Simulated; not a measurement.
# F6PdZn, r2SCAN: a self-consistent calculation at fixed positions

Program: an electronic-structure code (development build), plane waves with its own PAW datasets. The cell is strained, with displaced atoms. It was generated, and needn't be a real material.

## Input

Lengths are in Å, energies in eV and positions fractional. Keys for the starting density, mixing and convergence are left out.

```yaml
crystal:
  lattice:
    - [2.486489, 4.329504, 0.03673]
    - [-2.511319, 4.343839, 0.012926]
    - [0.030221, -2.864685, 4.517561]
  atoms:
    - { symbol: F, position: [0.214438, 0.592956, 0.771236] }
    - { symbol: F, position: [0.921833, 0.245436, 0.759723] }
    - { symbol: F, position: [0.628093, 0.905967, 0.780192] }
    - { symbol: F, position: [0.734924, 0.385733, 0.215434] }
    - { symbol: F, position: [0.11473, 0.751662, 0.238285] }
    - { symbol: F, position: [0.347111, 0.11828, 0.190487] }
    - { symbol: Pd, position: [0.006931, 0.991892, 0.994085] }
    - { symbol: Zn, position: [0.511267, 0.481329, 0.50461] }
kpoints:
  mp_grid: { grid: [4, 4, 4], shift: [0.0, 0.5, 0.5] }
magnetization:
  spin_polarized: false
scf:
  occupations: { method: methfessel_paxton, width: 0.0105 }
  lower_state_search: "off"
hamiltonian:
  pseudopotentials: { kind: paw }
  xc: r2scan
basis:
  ecutwfc: 500
```

## Result

- Free energy: -15166.9067 eV per cell, -1895.8633 eV per atom (its zero depends on the PAW datasets)
- Energy extrapolated to zero smearing: -15166.9067 eV per cell
- Valence electrons: 72
- k-points at the start of the run: 32
- Spin: not polarised

Electrons near each atom are the smooth valence density's integral over a sphere (radii in Å: F 0.96, Pd 1.40, Zn 1.40). The spheres may overlap, only waves up to 11 Å⁻¹ are summed, and the values aren't ionic charges.

| Atom | Electrons |
|---|---|
| F 1 | 6.75 |
| F 2 | 6.71 |
| F 3 | 6.75 |
| F 4 | 6.73 |
| F 5 | 6.73 |
| F 6 | 6.81 |
| Pd 7 | 18.50 |
| Zn 8 | 11.19 |

Long-wave Fourier components of the smooth valence density, as its integral over the cell times exp(-iG·r), in electrons:

| h k l | d, Å | Re | Im |
|---|---|---|---|
| 0 0 1 | 4.534 | 11.0 | 1.21 |
| 1 0 0 | 4.133 | 7.20 | -1.53 |
| 0 1 0 | 4.132 | 4.31 | -1.82 |
| 1 1 -1 | 4.118 | 5.04 | 2.12 |
| 1 1 0 | 3.676 | 23.6 | 1.23 |
| 0 1 -1 | 3.663 | 24.9 | -0.05 |
| 1 0 -1 | 3.623 | 24.3 | -3.75 |
| 1 0 1 | 2.690 | 13.6 | 0.13 |
| 0 1 1 | 2.674 | 16.9 | 0.87 |
| 1 1 -2 | 2.661 | 18.1 | -1.10 |
| 1 2 -1 | 2.509 | -0.19 | 2.25 |
| 1 -1 0 | 2.499 | 5.17 | -2.31 |
| 2 1 -1 | 2.496 | 4.45 | -1.11 |
| 1 1 1 | 2.317 | -1.42 | -2.62 |

This state isn't known to be the ground state.
